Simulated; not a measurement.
# N8Ca4Sb8, PBE: a self-consistent calculation at fixed positions

Program: an electronic-structure code (development build), plane waves with its own PAW datasets. The cell is a slab in vacuum. It was generated, and needn't be a real material.

## Input

Lengths are in Å, energies in eV and positions fractional. Keys for the starting density, mixing and convergence are left out.

```yaml
crystal:
  lattice:
    - [4.394839, 0.0, 0.0]
    - [0.026819, -7.395713, 0.0]
    - [0.0, 0.0, 25.800067]
  atoms:
    - { symbol: "N", position: [0.915681, 0.636164, 0.121155] }
    - { symbol: "N", position: [0.427938, 0.632701, 0.268939] }
    - { symbol: "N", position: [0.923684, 0.628509, 0.416114] }
    - { symbol: "N", position: [0.42693, 0.616102, 0.560852] }
    - { symbol: "N", position: [0.40878, 0.368715, 0.071578] }
    - { symbol: "N", position: [0.920141, 0.367693, 0.220584] }
    - { symbol: "N", position: [0.426254, 0.361037, 0.362653] }
    - { symbol: "N", position: [0.940664, 0.36619, 0.510712] }
    - { symbol: Ca, position: [0.914548, 0.995847, 0.024149] }
    - { symbol: Ca, position: [0.419949, 0.992181, 0.169337] }
    - { symbol: Ca, position: [0.946923, 0.999226, 0.316227] }
    - { symbol: Ca, position: [0.435467, 0.998047, 0.463087] }
    - { symbol: Sb, position: [0.931588, 0.248911, 0.122456] }
    - { symbol: Sb, position: [0.43517, 0.249236, 0.267735] }
    - { symbol: Sb, position: [0.918614, 0.258776, 0.413731] }
    - { symbol: Sb, position: [0.447346, 0.258987, 0.557671] }
    - { symbol: Sb, position: [0.4122, 0.739406, 0.073077] }
    - { symbol: Sb, position: [0.940065, 0.741753, 0.219953] }
    - { symbol: Sb, position: [0.422848, 0.739088, 0.364985] }
    - { symbol: Sb, position: [0.934851, 0.750294, 0.510151] }
kpoints:
  mp_grid: { grid: [4, 3, 1], shift: [0.5, 0.0, 0.0] }
magnetization:
  spin_polarized: false
scf:
  occupations: { method: fermi_dirac }
  lower_state_search: "off"
hamiltonian:
  pseudopotentials: { kind: paw }
  xc: pbe
basis:
  ecutwfc: 420
```

## Result

- Free energy: -62190.0879 eV per cell, -3109.5044 eV per atom (its zero depends on the PAW datasets)
- Energy extrapolated to zero smearing: -62189.8867 eV per cell
- Valence electrons: 200
- k-points at the start of the run: 6
- Spin: not polarised

Electrons near each atom are the smooth valence density's integral over a sphere (radii in Å: N 1.02, Ca 1.40, Sb 1.40). The spheres may overlap, only waves up to 11 Å⁻¹ are summed, and the values aren't ionic charges.

| Atom | Electrons |
|---|---|
| N 1 | 4.28 |
| N 2 | 4.29 |
| N 3 | 4.30 |
| N 4 | 4.23 |
| N 5 | 4.24 |
| N 6 | 4.28 |
| N 7 | 4.30 |
| N 8 | 4.30 |
| Ca 9 | 8.33 |
| Ca 10 | 8.47 |
| Ca 11 | 8.47 |
| Ca 12 | 8.47 |
| Sb 13 | 12.85 |
| Sb 14 | 12.87 |
| Sb 15 | 12.85 |
| Sb 16 | 12.78 |
| Sb 17 | 12.92 |
| Sb 18 | 12.86 |
| Sb 19 | 12.85 |
| Sb 20 | 12.80 |

Long-wave Fourier components of the smooth valence density, as its integral over the cell times exp(-iG·r), in electrons:

| h k l | d, Å | Re | Im |
|---|---|---|---|
| 0 0 1 | 25.800 | -34.0 | -99.9 |
| 0 0 2 | 12.900 | 21.9 | -16.5 |
| 0 0 3 | 8.600 | -22.0 | -14.2 |
| 0 1 0 | 7.396 | 5.02 | 0.41 |
| 0 1 1 | 7.109 | 10.4 | 1.91 |
| 0 1 -1 | 7.109 | 4.70 | 11.7 |
| 0 0 4 | 6.450 | 6.13 | -25.2 |
| 0 1 2 | 6.416 | -0.27 | 5.64 |
| 0 1 -2 | 6.416 | 3.53 | -0.54 |
| 0 1 3 | 5.607 | 9.69 | -2.18 |
| 0 1 -3 | 5.607 | -2.20 | 6.44 |
| 0 0 5 | 5.160 | -8.18 | 0.51 |
| 0 1 4 | 4.861 | 7.63 | 14.6 |
| 0 1 -4 | 4.861 | 7.07 | 2.07 |

This state isn't known to be the ground state.
